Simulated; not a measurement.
# IrLa2In7, PBE: a self-consistent calculation at fixed positions

Program: an electronic-structure code (development build), plane waves with its own PAW datasets. The cell is a crystal's, with a point defect. It was generated, and needn't be a real material.

## Input

Lengths are in Å, energies in eV and positions fractional. Keys for the starting density, mixing and convergence are left out.

```yaml
crystal:
  lattice:
    - [4.707478, -0.003616, -0.022596]
    - [-0.003616, 4.720229, 0.010238]
    - [-0.059117, 0.026784, 12.345509]
  atoms:
    - { symbol: Ir, position: [0.988257, 0.001537, 0.516029] }
    - { symbol: La, position: [0.017267, 0.961339, 0.799739] }
    - { symbol: La, position: [0.985965, 0.019226, 0.192788] }
    - { symbol: In, position: [0.473957, 0.980606, 0.98906] }
    - { symbol: In, position: [0.023363, 0.514798, 0.003282] }
    - { symbol: In, position: [0.023786, 0.481511, 0.622903] }
    - { symbol: In, position: [0.989525, 0.551844, 0.371518] }
    - { symbol: In, position: [0.493785, 0.974258, 0.361506] }
    - { symbol: In, position: [0.542618, 0.557453, 0.822198] }
    - { symbol: In, position: [0.453071, 0.520265, 0.195326] }
kpoints:
  mp_grid: { grid: [4, 4, 2], shift: [0.0, 0.5, 0.5] }
magnetization:
  spin_polarized: false
scf:
  occupations: { method: fermi_dirac }
  lower_state_search: "off"
hamiltonian:
  pseudopotentials: { kind: paw }
  xc: pbe
basis:
  ecutwfc: 420
```

## Result

- Free energy: -63621.8384 eV per cell, -6362.1838 eV per atom (its zero depends on the PAW datasets)
- Energy extrapolated to zero smearing: -63621.7355 eV per cell
- Valence electrons: 130
- k-points at the start of the run: 16
- Spin: not polarised

Electrons near each atom are the smooth valence density's integral over a sphere (radii in Å: Ir 1.40, La 1.40, In 1.40). The spheres may overlap, only waves up to 11 Å⁻¹ are summed, and the values aren't ionic charges.

| Atom | Electrons |
|---|---|
| Ir 1 | 15.74 |
| La 2 | 8.28 |
| La 3 | 8.33 |
| In 4 | 11.50 |
| In 5 | 11.47 |
| In 6 | 11.52 |
| In 7 | 11.50 |
| In 8 | 11.47 |
| In 9 | 11.54 |
| In 10 | 11.51 |

Long-wave Fourier components of the smooth valence density, as its integral over the cell times exp(-iG·r), in electrons:

| h k l | d, Å | Re | Im |
|---|---|---|---|
| 0 0 1 | 12.345 | -0.64 | -7.97 |
| 0 0 2 | 6.173 | 6.23 | 10.1 |
| 0 1 0 | 4.720 | -1.85 | 11.5 |
| 1 0 0 | 4.707 | 18.0 | -3.78 |
| 0 1 1 | 4.415 | -9.16 | -2.44 |
| 1 0 -1 | 4.412 | -20.8 | -11.0 |
| 0 1 -1 | 4.402 | -9.09 | 6.48 |
| 1 0 1 | 4.384 | -26.0 | 5.03 |
| 0 0 3 | 4.115 | 0.44 | 3.42 |
| 1 0 -2 | 3.760 | 20.6 | 13.2 |
| 0 1 2 | 3.757 | 5.55 | 4.78 |
| 0 1 -2 | 3.742 | 22.4 | -8.87 |
| 1 0 2 | 3.726 | 12.4 | -15.5 |
| 1 -1 0 | 3.336 | -4.63 | 4.47 |

This state isn't known to be the ground state.
